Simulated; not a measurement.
# CdH2, B3LYP: a self-consistent calculation at fixed positions

Program: an electronic-structure code (development build), plane waves with its own PAW datasets. The system is an isolated atom, molecule or cluster in a periodic box.

## Input

Lengths are in Å, energies in eV and positions fractional. Keys for the starting density, mixing and convergence are left out.

```yaml
crystal:
  lattice:
    - [11.018567, 0.0, 0.0]
    - [0.0, 9.84065, 0.0]
    - [0.0, 0.0, 10.117038]
  atoms:
    - { symbol: Cd, position: [0.511589898, 0.561405182, 0.426612822] }
    - { symbol: H, position: [0.391707755, 0.438594818, 0.456292497] }
    - { symbol: H, position: [0.608292245, 0.55837188, 0.573387178] }
kpoints:
  mp_grid: { grid: [1, 1, 1], shift: [0, 0, 0] }
magnetization:
  spin_polarized: false
scf:
  occupations: { method: gaussian, width: 0.126 }
hamiltonian:
  pseudopotentials: { kind: paw }
  xc: b3lyp
basis:
  ecutwfc: 420
```

## Result

- Free energy: -8297.8816 eV per cell, -2765.9605 eV per atom (its zero depends on the PAW datasets)
- Valence electrons: 22
- k-points at the start of the run: 1
- Spin: not polarised

Electrons near each atom are the smooth valence density's integral over a sphere (radii in Å: Cd 1.40, H 0.66). The spheres may overlap, only waves up to 11 Å⁻¹ are summed, and the values aren't ionic charges.

| Atom | Electrons |
|---|---|
| Cd 1 | 18.66 |
| H 2 | 0.60 |
| H 3 | 0.59 |

Long-wave Fourier components of the smooth valence density, as its integral over the cell times exp(-iG·r), in electrons:

| h k l | d, Å | Re | Im |
|---|---|---|---|
| 1 0 0 | 11.019 | -20.7 | 1.37 |
| 0 0 1 | 10.117 | -19.1 | -8.12 |
| 0 1 0 | 9.841 | -19.6 | 7.01 |
| 1 0 1 | 7.452 | 17.9 | 6.72 |
| 1 0 -1 | 7.452 | 17.9 | -9.06 |
| 1 1 0 | 7.340 | 17.4 | -7.96 |
| 1 -1 0 | 7.340 | 19.5 | 5.57 |
| 0 1 1 | 7.054 | 19.6 | 1.21 |
| 0 1 -1 | 7.054 | 14.3 | -13.3 |
| 1 1 1 | 5.941 | -17.7 | -0.01 |
| 1 1 -1 | 5.941 | -12.4 | 13.8 |
| 1 -1 1 | 5.941 | -14.3 | -12.1 |
| 1 -1 -1 | 5.941 | -19.5 | 2.41 |
| 2 0 0 | 5.509 | 17.4 | -2.48 |

This state isn't known to be the ground state.
